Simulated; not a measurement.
# HSiGaCe, r2SCAN: a self-consistent calculation at fixed positions

Program: an electronic-structure code (development build), plane waves with its own PAW datasets. The cell is a crystal's, with a point defect. It was generated, and needn't be a real material.

## Input

Lengths are in Å, energies in eV and positions fractional. Keys for the starting density, mixing and convergence are left out.

```yaml
crystal:
  lattice:
    - [4.316834, -0.061638, -0.043307]
    - [-2.211797, 3.681436, 0.030521]
    - [-0.050418, 0.01192, 5.036287]
  atoms:
    - { symbol: H, position: [0.657012, 0.3508, 0.94557] }
    - { symbol: Si, position: [0.329026, 0.691061, 0.435641] }
    - { symbol: Ga, position: [0.694489, 0.355706, 0.590773] }
    - { symbol: Ce, position: [0.009404, 0.05694, 0.018095] }
kpoints:
  mp_grid: { grid: [5, 5, 4], shift: [0.0, 0.0, 0.5] }
magnetization:
  spin_polarized: false
scf:
  occupations: { method: cold, width: 0.2572 }
  lower_state_search: standard
hamiltonian:
  pseudopotentials: { kind: paw }
  xc: r2scan
basis:
  ecutwfc: 500
```

## Result

- Free energy: -11036.1436 eV per cell, -2759.0359 eV per atom (its zero depends on the PAW datasets)
- Energy extrapolated to zero smearing: -11036.1105 eV per cell
- Valence electrons: 30
- k-points at the start of the run: 50
- Spin: not polarised

Electrons near each atom are the smooth valence density's integral over a sphere (radii in Å: H 0.66, Si 1.40, Ga 1.40, Ce 1.40). The spheres may overlap, only waves up to 11 Å⁻¹ are summed, and the values aren't ionic charges.

| Atom | Electrons |
|---|---|
| H 1 | 0.67 |
| Si 2 | 3.21 |
| Ga 3 | 12.16 |
| Ce 4 | 9.25 |

Long-wave Fourier components of the smooth valence density, as the integral over the cell of the density times exp(-iG·r), in electrons:

| h k l | d, Å | Re | Im |
|---|---|---|---|
| 0 0 1 | 5.035 | -2.87 | 4.35 |
| 1 -1 0 | 3.762 | -0.90 | -6.12 |
| 1 0 0 | 3.668 | 1.32 | 8.19 |
| 0 1 0 | 3.650 | -1.67 | -9.04 |
| 1 -1 -1 | 3.043 | 4.02 | 9.41 |
| 1 0 -1 | 2.986 | 12.3 | -3.97 |
| 1 -1 1 | 2.986 | 13.5 | 3.58 |
| 0 1 1 | 2.961 | 13.0 | -0.39 |
| 0 1 -1 | 2.949 | 4.49 | 6.45 |
| 1 0 1 | 2.944 | 1.84 | -8.08 |
| 0 0 2 | 2.518 | 7.31 | -7.49 |
| 2 -1 0 | 2.157 | 9.82 | -0.87 |
| 1 -2 0 | 2.146 | 9.48 | 2.20 |
| 1 -1 -2 | 2.112 | 5.30 | -5.27 |

This state isn't known to be the ground state. Spin polarisation was switched off, and a magnetic state may lie much lower.
